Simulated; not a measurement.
# Os2P4, PBE with spin-orbit coupling: a self-consistent calculation at fixed positions

Program: an electronic-structure code (development build), plane waves with its own PAW datasets. The cell is strained, with displaced atoms. It was generated, and needn't be a real material.

## Input

Lengths are in Å, energies in eV and positions fractional. Keys for the starting density, mixing and convergence are left out.

```yaml
crystal:
  lattice:
    - [5.05328, -0.013027, -0.017821]
    - [-0.01505, 5.835338, -0.024066]
    - [-0.010179, -0.011899, 2.865474]
  atoms:
    - { symbol: Os, position: [0.005756, 0.996994, 0.003726] }
    - { symbol: Os, position: [0.474943, 0.491238, 0.522515] }
    - { symbol: P, position: [0.158982, 0.388479, 0.985249] }
    - { symbol: P, position: [0.842671, 0.602678, 0.012511] }
    - { symbol: P, position: [0.68698, 0.11266, 0.549694] }
    - { symbol: P, position: [0.345436, 0.895034, 0.460942] }
kpoints:
  mp_grid: { grid: [4, 3, 6], shift: [0.5, 0.5, 0.0] }
magnetization:
  noncollinear: true
  spin_orbit: true
scf:
  occupations: { method: fermi_dirac }
hamiltonian:
  pseudopotentials: { kind: paw_fr }
  xc: pbe
basis:
  ecutwfc: 420
```

## Result

- Free energy: -25851.9130 eV per cell, -4308.6522 eV per atom (its zero depends on the PAW datasets)
- Energy extrapolated to zero smearing: -25851.9086 eV per cell
- Valence electrons: 52
- k-points at the start of the run: 36
- Spin: spinor wavefunctions, with every site's spin moment under 0.01 μB

Electrons near each atom are the smooth valence density's integral over a sphere (radii in Å: Os 1.40, P 1.39). The spheres may overlap, only waves up to 11 Å⁻¹ are summed, and the values aren't ionic charges.

| Atom | Electrons |
|---|---|
| Os 1 | 15.56 |
| Os 2 | 15.43 |
| P 3 | 5.64 |
| P 4 | 5.12 |
| P 5 | 5.36 |
| P 6 | 5.21 |

Long-wave Fourier components of the smooth valence density, as the integral over the cell of the density times exp(-iG·r), in electrons:

| h k l | d, Å | Re | Im |
|---|---|---|---|
| 0 1 0 | 5.835 | -0.03 | -0.80 |
| 1 0 0 | 5.053 | 0.64 | -2.22 |
| 1 -1 0 | 3.830 | 17.9 | 0.93 |
| 1 1 0 | 3.810 | 18.0 | 1.99 |
| 0 2 0 | 2.918 | 18.8 | 1.32 |
| 0 0 1 | 2.865 | 0.22 | 1.18 |
| 0 1 -1 | 2.580 | 11.0 | 1.75 |
| 0 1 1 | 2.564 | 12.1 | -0.71 |
| 1 -2 0 | 2.532 | -3.53 | -0.67 |
| 2 0 0 | 2.527 | 12.3 | 2.03 |
| 1 2 0 | 2.521 | 3.88 | -2.11 |
| 1 0 -1 | 2.500 | 17.1 | 1.98 |
| 1 0 1 | 2.485 | 16.5 | -0.39 |
| 2 -1 0 | 2.323 | 1.82 | -2.37 |

This state isn't known to be the ground state.
